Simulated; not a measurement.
# Pu2Cl6, r2SCAN: a self-consistent calculation at fixed positions

Program: an electronic-structure code (development build), plane waves with its own PAW datasets. The cell is a known structure type with other elements put in, at an estimated volume. It was generated, and needn't be a real material.

## Input

Lengths are in Å, energies in eV and positions fractional. Keys for the starting density, mixing and convergence are left out.

```yaml
crystal:
  lattice:
    - [3.36571022, 5.81015376, 0.0]
    - [3.36571022, -5.81015376, 0.0]
    - [2.22507814, 0.0, -5.84189124]
  atoms:
    - { symbol: Pu, position: [0.1662, 0.8338, 0.0] }
    - { symbol: Pu, position: [0.8338, 0.1662, 0.0] }
    - { symbol: Cl, position: [0.2199, 0.2199, 0.7525] }
    - { symbol: Cl, position: [0.7801, 0.7801, 0.2475] }
    - { symbol: Cl, position: [0.4187, 0.0635, 0.2463] }
    - { symbol: Cl, position: [0.9365, 0.5813, 0.7537] }
    - { symbol: Cl, position: [0.5813, 0.9365, 0.7537] }
    - { symbol: Cl, position: [0.0635, 0.4187, 0.2463] }
kpoints:
  mp_grid: { grid: [3, 3, 3], shift: [0.5, 0.5, 0.5] }
magnetization:
  spin_polarized: false
scf:
  occupations: { method: fermi_dirac, width: 0.0276 }
  lower_state_search: standard
hamiltonian:
  pseudopotentials: { kind: paw }
  xc: r2scan
basis:
  ecutwfc: 500
```

## Result

- Free energy: -36669.6879 eV per cell, -4583.7110 eV per atom (its zero depends on the PAW datasets)
- Energy extrapolated to zero smearing: -36669.6559 eV per cell
- Valence electrons: 74
- k-points at the start of the run: 10
- Spin: not polarised

Electrons near each atom are the smooth valence density's integral over a sphere (radii in Å: Pu 1.40, Cl 1.28). The spheres may overlap, only waves up to 11 Å⁻¹ are summed, and the values aren't ionic charges.

| Atom | Electrons |
|---|---|
| Pu 1 | 13.36 |
| Pu 2 | 13.36 |
| Cl 3 | 6.33 |
| Cl 4 | 6.33 |
| Cl 5 | 6.32 |
| Cl 6 | 6.32 |
| Cl 7 | 6.32 |
| Cl 8 | 6.32 |

Long-wave Fourier components of the smooth valence density, as the integral over the cell of the density times exp(-iG·r), in electrons:

| h k l | d, Å | Re | Im |
|---|---|---|---|
| 0 0 1 | 5.842 | 25.9 | 0.00 |
| 1 -1 0 | 5.810 | -15.0 | 0.00 |
| 0 1 0 | 5.532 | 15.0 | 0.00 |
| 1 0 0 | 5.532 | 15.0 | 0.00 |
| 0 1 1 | 4.845 | 12.6 | 0.00 |
| 1 0 1 | 4.845 | 12.6 | 0.00 |
| 1 -1 1 | 4.120 | -10.3 | 0.00 |
| 1 -1 -1 | 4.120 | -10.3 | 0.00 |
| 0 1 -1 | 3.506 | 8.12 | 0.00 |
| 1 0 -1 | 3.506 | 8.12 | 0.00 |
| 1 1 1 | 3.303 | 17.4 | 0.00 |
| 1 -2 0 | 3.298 | -16.0 | 0.00 |
| 2 -1 0 | 3.298 | -16.0 | 0.00 |
| 1 1 0 | 3.145 | -6.00 | 0.00 |

This state isn't known to be the ground state.
